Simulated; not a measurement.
# Rh4O8Mg2, PBE +U: a self-consistent calculation at fixed positions

Program: an electronic-structure code (development build), plane waves with its own PAW datasets. The cell is strained, with displaced atoms. It was generated, and needn't be a real material.

## Input

Lengths are in Å, energies in eV and positions fractional. Keys for the starting density, mixing and convergence are left out.

```yaml
crystal:
  lattice:
    - [0.027559, 4.167828, 4.138362]
    - [4.219806, -0.058484, 4.224405]
    - [4.255325, 4.28939, -0.094003]
  atoms:
    - { symbol: Rh, position: [0.615659, 0.606386, 0.636256], spin: 1.0 }
    - { symbol: Rh, position: [0.134514, 0.604632, 0.654091], spin: 1.0 }
    - { symbol: Rh, position: [0.643407, 0.626588, 0.129549], spin: 1.0 }
    - { symbol: Rh, position: [0.64248, 0.122494, 0.621025], spin: 1.0 }
    - { symbol: O, position: [0.40566, 0.390117, 0.376217] }
    - { symbol: O, position: [0.375603, 0.882546, 0.852791] }
    - { symbol: O, position: [0.402728, 0.355896, 0.8732] }
    - { symbol: O, position: [0.85491, 0.398211, 0.882727] }
    - { symbol: O, position: [0.875334, 0.383014, 0.36582] }
    - { symbol: O, position: [0.886629, 0.853594, 0.862681] }
    - { symbol: O, position: [0.381445, 0.859765, 0.377374] }
    - { symbol: O, position: [0.884057, 0.849446, 0.399736] }
    - { symbol: Mg, position: [0.025085, 0.02836, 0.951095] }
    - { symbol: Mg, position: [0.242321, 0.271721, 0.262482] }
kpoints:
  mp_grid: { grid: [4, 4, 4], shift: [0.0, 0.0, 0.0] }
magnetization:
  spin_polarized: true
scf:
  occupations: { method: fermi_dirac }
  lower_state_search: "off"
hamiltonian:
  pseudopotentials: { kind: paw }
  xc: pbe
  hubbard: { projectors: atomic, sites: [{ species: Rh, l: d, u_eff: 2.23 }] }
basis:
  ecutwfc: 420
```

## Result

- Free energy: -33989.2489 eV per cell, -2427.8035 eV per atom (its zero depends on the PAW datasets)
- Energy extrapolated to zero smearing: -33989.2474 eV per cell
- Valence electrons: 136
- k-points at the start of the run: 36
- Spin: collinear, with every site's spin moment under 0.01 μB

Electrons near each atom are the smooth valence density's integral over a sphere (radii in Å: Rh 1.40, O 0.95, Mg 1.40). The spheres may overlap, only waves up to 11 Å⁻¹ are summed, and the values aren't ionic charges.

| Atom | Electrons |
|---|---|
| Rh 1 | 16.61 |
| Rh 2 | 16.67 |
| Rh 3 | 16.73 |
| Rh 4 | 16.53 |
| O 5 | 5.73 |
| O 6 | 5.72 |
| O 7 | 5.73 |
| O 8 | 5.75 |
| O 9 | 5.76 |
| O 10 | 5.77 |
| O 11 | 5.67 |
| O 12 | 5.59 |
| Mg 13 | 10.51 |
| Mg 14 | 10.23 |

Long-wave Fourier components of the smooth valence density, as its integral over the cell times exp(-iG·r), in electrons:

| h k l | d, Å | Re | Im |
|---|---|---|---|
| 0 0 1 | 4.988 | -11.5 | 16.9 |
| 0 1 0 | 4.933 | -16.6 | 9.64 |
| 1 1 1 | 4.843 | -15.9 | -8.80 |
| 1 0 0 | 4.801 | -11.2 | 12.4 |
| 1 0 1 | 4.255 | 3.67 | 1.04 |
| 1 1 0 | 4.226 | 1.12 | -1.96 |
| 0 1 1 | 4.223 | -0.97 | 2.73 |
| 0 1 -1 | 3.064 | 13.0 | -1.96 |
| 1 1 2 | 3.020 | 13.8 | 0.54 |
| 1 0 -1 | 2.989 | 13.3 | -2.27 |
| 1 2 1 | 2.985 | 14.4 | -5.26 |
| 1 -1 0 | 2.975 | 13.9 | -1.63 |
| 2 1 1 | 2.937 | 14.0 | -6.47 |
| 1 0 2 | 2.604 | 19.8 | 24.0 |

This state isn't known to be the ground state.
